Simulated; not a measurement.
# WB, PBE: a self-consistent calculation at fixed positions

Program: an electronic-structure code (development build), plane waves with its own PAW datasets. The cell is a known structure type with other elements put in, at an estimated volume. It was generated, and needn't be a real material.

## Input

Lengths are in Å, energies in eV and positions fractional. Keys for the starting density, mixing and convergence are left out.

```yaml
crystal:
  lattice:
    - [2.893664, 0.0, 0.0]
    - [-1.446832, 2.505989, 0.0]
    - [0.0, 0.0, 2.831759]
  atoms:
    - { symbol: W, position: [0.0, 0.0, 0.0] }
    - { symbol: B, position: [0.6667, 0.3333, 0.5] }
kpoints:
  mp_grid: { grid: [7, 7, 6], shift: [0.0, 0.0, 0.5] }
magnetization:
  spin_polarized: false
scf:
  occupations: { method: fermi_dirac }
  lower_state_search: "off"
hamiltonian:
  pseudopotentials: { kind: paw }
  xc: pbe
basis:
  ecutwfc: 420
```

## Result

- Free energy: -10540.2793 eV per cell, -5270.1397 eV per atom (its zero depends on the PAW datasets)
- Energy extrapolated to zero smearing: -10540.2570 eV per cell
- Valence electrons: 17
- k-points at the start of the run: 48
- Spin: not polarised

Electrons near each atom are the smooth valence density's integral over a sphere (radii in Å: W 1.40, B 1.15). The spheres may overlap, only waves up to 11 Å⁻¹ are summed, and the values aren't ionic charges.

| Atom | Electrons |
|---|---|
| W 1 | 13.17 |
| B 2 | 3.51 |

Long-wave Fourier components of the smooth valence density, as its integral over the cell times exp(-iG·r), in electrons:

| h k l | d, Å | Re | Im |
|---|---|---|---|
| 0 0 1 | 2.832 | 5.48 | 0.00 |
| 0 1 0 | 2.506 | 5.31 | -0.91 |
| 1 0 0 | 2.506 | 5.31 | 0.91 |
| 1 -1 0 | 2.506 | 5.31 | -0.91 |
| 0 1 1 | 1.877 | 3.57 | 0.33 |
| 0 1 -1 | 1.877 | 3.57 | 0.33 |
| 1 0 1 | 1.877 | 3.57 | -0.33 |
| 1 0 -1 | 1.877 | 3.57 | -0.33 |
| 1 -1 1 | 1.877 | 3.57 | 0.33 |
| 1 -1 -1 | 1.877 | 3.57 | 0.33 |
| 1 1 0 | 1.447 | 1.69 | 0.00 |
| 1 -2 0 | 1.447 | 1.69 | 0.00 |
| 2 -1 0 | 1.447 | 1.69 | 0.00 |
| 0 0 2 | 1.416 | 1.46 | 0.00 |

This state isn't known to be the ground state.
